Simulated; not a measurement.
# Cu2O4H4, PBE: a self-consistent calculation at fixed positions

Program: an electronic-structure code (development build), plane waves with its own PAW datasets. The cell is strained, with displaced atoms. It was generated, and needn't be a real material.

## Input

Lengths are in Å, energies in eV and positions fractional. Keys for the starting density, mixing and convergence are left out.

```yaml
crystal:
  lattice:
    - [2.906569, -0.005347, 0.061984]
    - [1.462894, -5.504452, 0.033113]
    - [-0.110553, 0.002105, -5.146882]
  atoms:
    - { symbol: Cu, position: [0.18947, 0.615066, 0.750166] }
    - { symbol: Cu, position: [0.825928, 0.357684, 0.233641] }
    - { symbol: O, position: [0.577831, 0.881334, 0.742024] }
    - { symbol: O, position: [0.461547, 0.132492, 0.259995] }
    - { symbol: O, position: [0.811637, 0.394728, 0.804327] }
    - { symbol: O, position: [0.214497, 0.603887, 0.327155] }
    - { symbol: H, position: [0.479891, 0.001779, 0.590554] }
    - { symbol: H, position: [0.50049, 0.00986, 0.117918] }
    - { symbol: H, position: [0.896698, 0.19928, 0.792331] }
    - { symbol: H, position: [0.091008, 0.809451, 0.304378] }
kpoints:
  mp_grid: { grid: [6, 3, 4], shift: [0.5, 0.0, 0.5] }
magnetization:
  spin_polarized: false
scf:
  occupations: { method: fermi_dirac, width: 0.0613 }
  lower_state_search: "off"
hamiltonian:
  pseudopotentials: { kind: paw }
  xc: pbe
basis:
  ecutwfc: 420
```

## Result

- Free energy: -15579.7518 eV per cell, -1557.9752 eV per atom (its zero depends on the PAW datasets)
- Energy extrapolated to zero smearing: -15579.7167 eV per cell
- Valence electrons: 66
- k-points at the start of the run: 36
- Spin: not polarised

Electrons near each atom are the smooth valence density's integral over a sphere (radii in Å: Cu 1.40, O 0.95, H 0.66). The spheres may overlap, only waves up to 11 Å⁻¹ are summed, and the values aren't ionic charges.

| Atom | Electrons |
|---|---|
| Cu 1 | 18.94 |
| Cu 2 | 18.99 |
| O 3 | 5.75 |
| O 4 | 5.84 |
| O 5 | 5.77 |
| O 6 | 5.67 |
| H 7 | 0.92 |
| H 8 | 0.99 |
| H 9 | 0.80 |
| H 10 | 0.72 |

Long-wave Fourier components of the smooth valence density, as its integral over the cell times exp(-iG·r), in electrons:

| h k l | d, Å | Re | Im |
|---|---|---|---|
| 0 1 0 | 5.502 | -22.6 | -2.46 |
| 0 0 1 | 5.143 | 0.28 | 0.34 |
| 0 1 -1 | 3.759 | 22.1 | -2.09 |
| 0 1 1 | 3.756 | -24.0 | -6.01 |
| 1 1 0 | 2.811 | 5.44 | 1.42 |
| 1 0 0 | 2.806 | 6.08 | 0.22 |
| 0 2 0 | 2.751 | 1.03 | -0.21 |
| 0 0 2 | 2.572 | -40.2 | 2.80 |
| 1 1 -1 | 2.511 | 14.8 | -2.48 |
| 1 0 -1 | 2.507 | -13.0 | 4.39 |
| 0 2 -1 | 2.426 | -12.1 | -0.95 |
| 0 2 1 | 2.425 | 11.2 | 9.09 |
| 1 1 1 | 2.425 | -13.5 | -5.85 |
| 1 0 1 | 2.422 | 15.1 | 4.00 |

This state isn't known to be the ground state.
